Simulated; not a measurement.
# CrKP2S7, PBE: a self-consistent calculation at fixed positions

Program: an electronic-structure code (development build), plane waves with its own PAW datasets. The cell is strained, with displaced atoms. It was generated, and needn't be a real material.

## Input

Lengths are in Å, energies in eV and positions fractional. Keys for the starting density, mixing and convergence are left out.

```yaml
crystal:
  lattice:
    - [4.276944, 5.070878, 0.024462]
    - [4.25766, -5.053747, -0.083349]
    - [0.920681, -0.068474, -6.363609]
  atoms:
    - { symbol: Cr, position: [0.505255, 0.526751, 0.004171] }
    - { symbol: K, position: [0.066714, 0.903901, 0.498849] }
    - { symbol: P, position: [0.065794, 0.362799, 0.935058] }
    - { symbol: P, position: [0.62305, 0.939645, 0.096306] }
    - { symbol: S, position: [0.826036, 0.474513, 0.790849] }
    - { symbol: S, position: [0.51472, 0.162861, 0.219831] }
    - { symbol: S, position: [0.492773, 0.847657, 0.833818] }
    - { symbol: S, position: [0.149369, 0.476862, 0.191459] }
    - { symbol: S, position: [0.301837, 0.370671, 0.715523] }
    - { symbol: S, position: [0.634447, 0.674339, 0.257942] }
    - { symbol: S, position: [0.976358, 0.022045, 0.999195] }
kpoints:
  mp_grid: { grid: [3, 3, 3], shift: [0.5, 0.0, 0.5] }
magnetization:
  spin_polarized: false
scf:
  occupations: { method: fermi_dirac }
  lower_state_search: "off"
hamiltonian:
  pseudopotentials: { kind: paw }
  xc: pbe
basis:
  ecutwfc: 420
```

## Result

- Free energy: -12745.3758 eV per cell, -1158.6705 eV per atom (its zero depends on the PAW datasets)
- Energy extrapolated to zero smearing: -12745.2225 eV per cell
- Valence electrons: 75
- k-points at the start of the run: 14
- Spin: not polarised

Electrons near each atom are the smooth valence density's integral over a sphere (radii in Å: Cr 1.40, K 1.40, P 1.39, S 1.32). The spheres may overlap, only waves up to 11 Å⁻¹ are summed, and the values aren't ionic charges.

| Atom | Electrons |
|---|---|
| Cr 1 | 13.49 |
| K 2 | 7.79 |
| P 3 | 5.51 |
| P 4 | 5.60 |
| S 5 | 5.36 |
| S 6 | 5.48 |
| S 7 | 5.44 |
| S 8 | 5.48 |
| S 9 | 5.43 |
| S 10 | 5.66 |
| S 11 | 5.32 |

Long-wave Fourier components of the smooth valence density, as its integral over the cell times exp(-iG·r), in electrons:

| h k l | d, Å | Re | Im |
|---|---|---|---|
| 1 0 0 | 6.504 | -9.60 | -1.13 |
| 0 1 0 | 6.459 | -10.3 | 3.27 |
| 0 0 1 | 6.356 | 21.9 | -1.48 |
| 1 -1 0 | 5.061 | 15.5 | 6.40 |
| 0 1 1 | 4.854 | -10.5 | -5.96 |
| 1 0 1 | 4.796 | -11.4 | 9.12 |
| 1 0 -1 | 4.331 | -15.8 | 0.55 |
| 0 1 -1 | 4.264 | -13.9 | 0.84 |
| 1 1 0 | 4.219 | 4.73 | -2.07 |
| 1 -1 -1 | 4.002 | 5.69 | 13.6 |
| 1 -1 1 | 3.918 | 6.16 | 12.3 |
| 1 1 1 | 3.787 | 8.01 | -3.86 |
| 1 1 -1 | 3.295 | -2.26 | -5.00 |
| 2 0 0 | 3.252 | 18.1 | -8.97 |

This state isn't known to be the ground state.
